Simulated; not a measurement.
# Pd3V, r2SCAN +U: a self-consistent calculation at fixed positions

Program: an electronic-structure code (development build), plane waves with its own PAW datasets. The cell matches entry 2311010 of the Crystallography Open Database, at 1.031 times its volume per atom.

## Input

Lengths are in Å, energies in eV and positions fractional. Keys for the starting density, mixing and convergence are left out.

```yaml
crystal:
  lattice:
    - [0.0, 3.886021, 0.0]
    - [3.886021, 0.0, 0.0]
    - [1.94301, 1.94301, -3.91582]
  atoms:
    - { symbol: Pd, position: [0.5, 0.5, 0.0] }
    - { symbol: Pd, position: [0.75, 0.25, 0.5] }
    - { symbol: Pd, position: [0.25, 0.75, 0.5] }
    - { symbol: V, position: [0.0, 0.0, 0.0] }
kpoints:
  mp_grid: { grid: [5, 5, 5], shift: [0.0, 0.0, 0.5] }
magnetization:
  spin_polarized: false
scf:
  occupations: { method: gaussian, width: 0.0262 }
  lower_state_search: "off"
hamiltonian:
  pseudopotentials: { kind: paw }
  xc: r2scan
  hubbard:
    projectors: all-electron-ortho-atomic
    sites: [{ species: V, l: d, u_eff: 5.51 }]
basis:
  ecutwfc: 500
```

## Result

- Free energy: -23869.2919 eV per cell, -5967.3230 eV per atom (its zero depends on the PAW datasets)
- Energy extrapolated to zero smearing: -23869.2902 eV per cell
- Valence electrons: 67
- k-points at the start of the run: 18
- Spin: not polarised

Electrons near each atom are the smooth valence density's integral over a sphere (radii in Å: Pd 1.40, V 1.40). The spheres may overlap, only waves up to 11 Å⁻¹ are summed, and the values aren't ionic charges.

| Atom | Electrons |
|---|---|
| Pd 1 | 17.49 |
| Pd 2 | 17.46 |
| Pd 3 | 17.46 |
| V 4 | 11.96 |

Eigenvalues of the Hubbard occupation matrices (for one spin):

- V 4 3d: 0.10 0.14 0.54 0.54 0.56

Long-wave Fourier components of the smooth valence density, as the integral over the cell of the density times exp(-iG·r), in electrons:

| h k l | d, Å | Re | Im |
|---|---|---|---|
| 0 0 1 | 3.916 | -4.12 | 0.00 |
| 0 1 0 | 3.481 | -3.88 | 0.00 |
| 1 0 0 | 3.481 | -3.88 | 0.00 |
| 0 1 1 | 3.481 | -3.88 | 0.00 |
| 1 0 1 | 3.481 | -3.88 | 0.00 |
| 1 1 1 | 2.748 | -3.11 | 0.00 |
| 1 -1 0 | 2.748 | -3.11 | 0.00 |
| 1 1 0 | 2.249 | 32.5 | 0.00 |
| 1 1 2 | 2.249 | 32.5 | 0.00 |
| 1 -1 1 | 2.249 | 32.5 | 0.00 |
| 1 -1 -1 | 2.249 | 32.5 | 0.00 |
| 0 1 2 | 2.167 | -2.14 | 0.00 |
| 0 1 -1 | 2.167 | -2.14 | 0.00 |
| 1 0 2 | 2.167 | -2.14 | 0.00 |

A later search on this cell and these settings reached a state 207 meV per atom lower, so the state above isn't the ground state.
